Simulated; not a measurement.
# BiRbF6, a composed functional: a self-consistent calculation at fixed positions

Program: an electronic-structure code (development build), plane waves with its own PAW datasets. The cell is strained, with displaced atoms. It was generated, and needn't be a real material.

## Input

Lengths are in Å, energies in eV and positions fractional. Keys for the starting density, mixing and convergence are left out.

```yaml
crystal:
  lattice:
    - [3.964812, 2.322419, 2.706296]
    - [-3.869433, 2.249125, 2.628488]
    - [-0.015785, -4.492713, 2.600646]
  atoms:
    - { symbol: Bi, position: [0.00431, 0.982364, 0.977861] }
    - { symbol: Rb, position: [0.496342, 0.512609, 0.523029] }
    - { symbol: F, position: [0.766624, 0.774835, 0.121455] }
    - { symbol: F, position: [0.108398, 0.709911, 0.756301] }
    - { symbol: F, position: [0.813993, 0.111877, 0.698434] }
    - { symbol: F, position: [0.273548, 0.204839, 0.876648] }
    - { symbol: F, position: [0.902402, 0.315185, 0.186596] }
    - { symbol: F, position: [0.155044, 0.857738, 0.347028] }
kpoints:
  mp_grid: { grid: [2, 2, 2], shift: [0, 0, 0] }
magnetization:
  spin_polarized: false
scf:
  occupations: { method: fermi_dirac }
hamiltonian:
  pseudopotentials: { kind: paw }
  xc:
    exchange: pbe
    correlation: pbe
    exx: { coeff: 0.231, omega: 0.172 }
basis:
  ecutwfc: 420
```

## Result

The hybrid ran on the mesh above. Its free energy and density were then corrected to a 4×4×4 mesh, by adding the change that a PBE run showed between the two meshes.

- Free energy: -20517.3017 eV per cell, -2564.6627 eV per atom (its zero depends on the PAW datasets)
- Valence electrons: 66
- k-points at the start of the run: 8
- Spin: not polarised

Electrons near each atom are the smooth valence density's integral over a sphere (radii in Å: Bi 1.40, Rb 1.40, F 0.96). The spheres may overlap, only waves up to 11 Å⁻¹ are summed, and the values aren't ionic charges.

| Atom | Electrons |
|---|---|
| Bi 1 | 13.72 |
| Rb 2 | 7.44 |
| F 3 | 6.80 |
| F 4 | 6.79 |
| F 5 | 6.79 |
| F 6 | 6.77 |
| F 7 | 6.70 |
| F 8 | 6.68 |

Long-wave Fourier components of the smooth valence density, as its integral over the cell times exp(-iG·r), in electrons:

| h k l | d, Å | Re | Im |
|---|---|---|---|
| 1 0 0 | 5.249 | 21.2 | -0.18 |
| 0 1 0 | 5.113 | 12.3 | 3.08 |
| 0 0 1 | 5.104 | 10.9 | 3.78 |
| 1 0 -1 | 3.945 | 8.09 | 3.32 |
| 1 -1 0 | 3.916 | 12.8 | -3.45 |
| 0 1 -1 | 3.882 | 7.21 | -5.73 |
| 1 1 0 | 3.453 | 16.9 | 2.87 |
| 1 0 1 | 3.428 | 18.5 | 1.23 |
| 0 1 1 | 3.391 | 15.0 | 0.35 |
| 1 1 -1 | 3.138 | 2.85 | -4.04 |
| 1 -1 -1 | 3.109 | 12.1 | -1.75 |
| 1 -1 1 | 3.105 | 9.11 | 0.52 |
| 1 1 1 | 2.644 | -18.1 | 1.61 |
| 2 0 0 | 2.625 | -2.25 | 1.06 |

This state isn't known to be the ground state.
